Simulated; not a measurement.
# B8N9, r2SCAN: a self-consistent calculation at fixed positions

Program: an electronic-structure code (development build), plane waves with its own PAW datasets. The cell is a slab in vacuum. It was generated, and needn't be a real material.

## Input

Lengths are in Å, energies in eV and positions fractional. Keys for the starting density, mixing and convergence are left out.

```yaml
crystal:
  lattice:
    - [7.61169521, 0.0, 0.0]
    - [-3.8058476, 6.59192142, 0.0]
    - [0.0, 0.0, 12.0]
  atoms:
    - { symbol: B, position: [0.0, 0.333333333, 0.5] }
    - { symbol: B, position: [0.0, 0.666666667, 0.5] }
    - { symbol: B, position: [0.333333333, 0.0, 0.5] }
    - { symbol: B, position: [0.333333333, 0.333333333, 0.5] }
    - { symbol: B, position: [0.333333333, 0.666666667, 0.5] }
    - { symbol: B, position: [0.666666667, 0.0, 0.5] }
    - { symbol: B, position: [0.666666667, 0.333333333, 0.5] }
    - { symbol: B, position: [0.666666667, 0.666666667, 0.5] }
    - { symbol: "N", position: [0.111273968, 0.222547937, 0.5], spin: 1.0 }
    - { symbol: "N", position: [0.111111111, 0.555555556, 0.5] }
    - { symbol: "N", position: [0.111273968, 0.888726032, 0.5], spin: 1.0 }
    - { symbol: "N", position: [0.444444444, 0.222222222, 0.5] }
    - { symbol: "N", position: [0.444444444, 0.555555556, 0.5] }
    - { symbol: "N", position: [0.444444444, 0.888888889, 0.5] }
    - { symbol: "N", position: [0.777777778, 0.222222222, 0.5] }
    - { symbol: "N", position: [0.777777778, 0.555555556, 0.5] }
    - { symbol: "N", position: [0.777452063, 0.888726032, 0.5], spin: 1.0 }
kpoints:
  mp_grid: { grid: [3, 3, 1], shift: [0.0, 0.0, 0.0] }
magnetization:
  spin_polarized: true
scf:
  occupations: { method: fermi_dirac, width: 0.0154 }
hamiltonian:
  pseudopotentials: { kind: paw }
  xc: r2scan
basis:
  ecutwfc: 500
```

## Result

- Free energy: -4729.3119 eV per cell, -278.1948 eV per atom (its zero depends on the PAW datasets)
- Energy extrapolated to zero smearing: -4729.3097 eV per cell
- Valence electrons: 69
- k-points at the start of the run: 3
- Spin: collinear
- Total spin moment of the cell: about 3.0 μB

Electrons near each atom are the smooth valence density's integral over a sphere (radii in Å: B 1.15, N 1.02). The spheres may overlap, only waves up to 11 Å⁻¹ are summed, and the values aren't ionic charges. The spin moments are the program's own, from other spheres that don't overlap.

| Atom | Electrons | Spin moment, μB |
|---|---|---|
| B 1 | 4.31 | 0.00 |
| B 2 | 4.31 | 0.00 |
| B 3 | 4.31 | 0.00 |
| B 4 | 4.31 | 0.00 |
| B 5 | 4.31 | -0.01 |
| B 6 | 4.31 | 0.00 |
| B 7 | 4.33 | -0.01 |
| B 8 | 4.31 | 0.00 |
| N 9 | 5.03 | 0.49 |
| N 10 | 5.47 | 0.07 |
| N 11 | 5.03 | 0.49 |
| N 12 | 5.47 | 0.07 |
| N 13 | 5.47 | 0.07 |
| N 14 | 5.47 | 0.07 |
| N 15 | 5.47 | 0.07 |
| N 16 | 5.47 | 0.07 |
| N 17 | 5.03 | 0.49 |

Long-wave Fourier components of the smooth valence density, as its integral over the cell times exp(-iG·r), in electrons:

| h k l | d, Å | Re | Im |
|---|---|---|---|
| 0 0 1 | 12.000 | -66.6 | 0.00 |
| 0 1 0 | 6.592 | -2.33 | 0.01 |
| 1 -1 0 | 6.592 | -2.33 | 0.01 |
| 1 0 0 | 6.592 | -2.33 | -0.01 |
| 0 0 2 | 6.000 | 60.0 | 0.00 |
| 0 1 1 | 5.778 | 2.25 | -0.01 |
| 0 1 -1 | 5.778 | 2.25 | -0.01 |
| 1 0 1 | 5.778 | 2.25 | 0.01 |
| 1 0 -1 | 5.778 | 2.25 | 0.01 |
| 1 -1 1 | 5.778 | 2.25 | -0.01 |
| 1 -1 -1 | 5.778 | 2.25 | -0.01 |
| 0 1 2 | 4.437 | -2.02 | 0.00 |
| 0 1 -2 | 4.437 | -2.02 | 0.00 |
| 1 0 2 | 4.437 | -2.02 | 0.00 |

This state isn't known to be the ground state.
